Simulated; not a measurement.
# Ba2Ge2, r2SCAN: a self-consistent calculation at fixed positions

Program: an electronic-structure code (development build), plane waves with its own PAW datasets. The cell matches entry 2311050 of the Crystallography Open Database, at 0.997 times its volume per atom.

## Input

Lengths are in Å, energies in eV and positions fractional. Keys for the starting density, mixing and convergence are left out.

```yaml
crystal:
  lattice:
    - [5.05189, 0.0, 0.0]
    - [2.525945, -5.964967, 0.0]
    - [0.0, 0.0, -4.294656]
  atoms:
    - { symbol: Ba, position: [0.14, 0.72, 0.75] }
    - { symbol: Ba, position: [0.86, 0.28, 0.25] }
    - { symbol: Ge, position: [0.436, 0.128, 0.75] }
    - { symbol: Ge, position: [0.564, 0.872, 0.25] }
kpoints:
  mp_grid: { grid: [4, 3, 4], shift: [0.0, 0.0, 0.5] }
magnetization:
  spin_polarized: false
scf:
  occupations: { method: fermi_dirac }
  lower_state_search: "off"
hamiltonian:
  pseudopotentials: { kind: paw }
  xc: r2scan
basis:
  ecutwfc: 500
```

## Result

- Free energy: -20537.6250 eV per cell, -5134.4063 eV per atom (its zero depends on the PAW datasets)
- Energy extrapolated to zero smearing: -20537.6007 eV per cell
- Valence electrons: 48
- k-points at the start of the run: 14
- Spin: not polarised

Electrons near each atom are the smooth valence density's integral over a sphere (radii in Å: Ba 1.40, Ge 1.40). The spheres may overlap, only waves up to 11 Å⁻¹ are summed, and the values aren't ionic charges.

| Atom | Electrons |
|---|---|
| Ba 1 | 7.36 |
| Ba 2 | 7.36 |
| Ge 3 | 12.95 |
| Ge 4 | 12.95 |

Long-wave Fourier components of the smooth valence density, as its integral over the cell times exp(-iG·r), in electrons:

| h k l | d, Å | Re | Im |
|---|---|---|---|
| 0 1 0 | 5.965 | 14.9 | 0.00 |
| 1 0 0 | 4.652 | -14.0 | 0.00 |
| 1 1 0 | 4.652 | -14.0 | 0.00 |
| 0 1 1 | 3.485 | 6.90 | 0.00 |
| 0 1 -1 | 3.485 | -6.90 | 0.00 |
| 1 0 1 | 3.156 | 13.7 | 0.00 |
| 1 0 -1 | 3.156 | -13.7 | 0.00 |
| 1 1 1 | 3.156 | -13.7 | 0.00 |
| 1 1 -1 | 3.156 | 13.7 | 0.00 |
| 1 2 0 | 3.125 | -13.4 | 0.00 |
| 1 -1 0 | 3.125 | -13.4 | 0.00 |
| 0 2 0 | 2.982 | -7.34 | 0.00 |
| 1 2 1 | 2.527 | -18.3 | 0.00 |
| 1 2 -1 | 2.527 | 18.3 | 0.00 |

This state isn't known to be the ground state.
